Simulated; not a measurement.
# Ba2Hg4Ge4, r2SCAN: a self-consistent calculation at fixed positions

Program: an electronic-structure code (development build), plane waves with its own PAW datasets. The cell is a known structure type with other elements put in, at an estimated volume, with no exact symmetry. It was generated, and needn't be a real material.

## Input

Lengths are in Å, energies in eV and positions fractional. Keys for the starting density, mixing and convergence are left out.

```yaml
crystal:
  lattice:
    - [4.78123675, -0.00329485, -0.00168506]
    - [-0.00329485, 4.78109625, 0.00832194]
    - [-0.00394118, 0.01946603, 11.15151316]
  atoms:
    - { symbol: Ba, position: [0.238802, 0.254534, 0.74865] }
    - { symbol: Ba, position: [0.746193, 0.744755, 0.250899] }
    - { symbol: Hg, position: [0.246852, 0.245151, 0.134436] }
    - { symbol: Hg, position: [0.750907, 0.751735, 0.868173] }
    - { symbol: Hg, position: [0.749184, 0.242947, 0.497468] }
    - { symbol: Hg, position: [0.2497, 0.752989, 0.503066] }
    - { symbol: Ge, position: [0.251215, 0.248144, 0.378523] }
    - { symbol: Ge, position: [0.757443, 0.750233, 0.621567] }
    - { symbol: Ge, position: [0.741425, 0.243783, 0.003002] }
    - { symbol: Ge, position: [0.246596, 0.757757, 0.998871] }
kpoints:
  mp_grid: { grid: [4, 4, 2], shift: [0.0, 0.5, 0.5] }
magnetization:
  spin_polarized: false
scf:
  occupations: { method: fermi_dirac, width: 0.146 }
  lower_state_search: "off"
hamiltonian:
  pseudopotentials: { kind: paw }
  xc: r2scan
basis:
  ecutwfc: 500
```

## Result

- Free energy: -84455.1680 eV per cell, -8445.5168 eV per atom (its zero depends on the PAW datasets)
- Energy extrapolated to zero smearing: -84455.0708 eV per cell
- Valence electrons: 156
- k-points at the start of the run: 16
- Spin: not polarised

Electrons near each atom are the smooth valence density's integral over a sphere (radii in Å: Ba 1.40, Hg 1.40, Ge 1.40). The spheres may overlap, only waves up to 11 Å⁻¹ are summed, and the values aren't ionic charges.

| Atom | Electrons |
|---|---|
| Ba 1 | 7.38 |
| Ba 2 | 7.39 |
| Hg 3 | 18.70 |
| Hg 4 | 18.69 |
| Hg 5 | 18.71 |
| Hg 6 | 18.71 |
| Ge 7 | 12.91 |
| Ge 8 | 12.90 |
| Ge 9 | 12.75 |
| Ge 10 | 12.75 |

Long-wave Fourier components of the smooth valence density, as its integral over the cell times exp(-iG·r), in electrons:

| h k l | d, Å | Re | Im |
|---|---|---|---|
| 0 0 1 | 11.152 | -5.30 | -0.30 |
| 0 0 2 | 5.576 | 42.8 | -0.39 |
| 1 0 0 | 4.781 | 0.74 | -0.01 |
| 0 1 0 | 4.781 | 2.51 | 0.02 |
| 0 1 1 | 4.400 | -28.7 | -0.10 |
| 1 0 -1 | 4.396 | 27.0 | -0.61 |
| 1 0 1 | 4.393 | -27.7 | 1.03 |
| 0 1 -1 | 4.389 | 29.3 | 0.50 |
| 0 0 3 | 3.717 | -16.6 | 0.34 |
| 0 1 2 | 3.636 | -4.81 | 0.30 |
| 1 0 -2 | 3.631 | 7.16 | 1.20 |
| 1 0 2 | 3.628 | -8.42 | -0.35 |
| 0 1 -2 | 3.623 | 8.90 | 0.63 |
| 1 -1 0 | 3.383 | 8.11 | -0.99 |

This state isn't known to be the ground state.
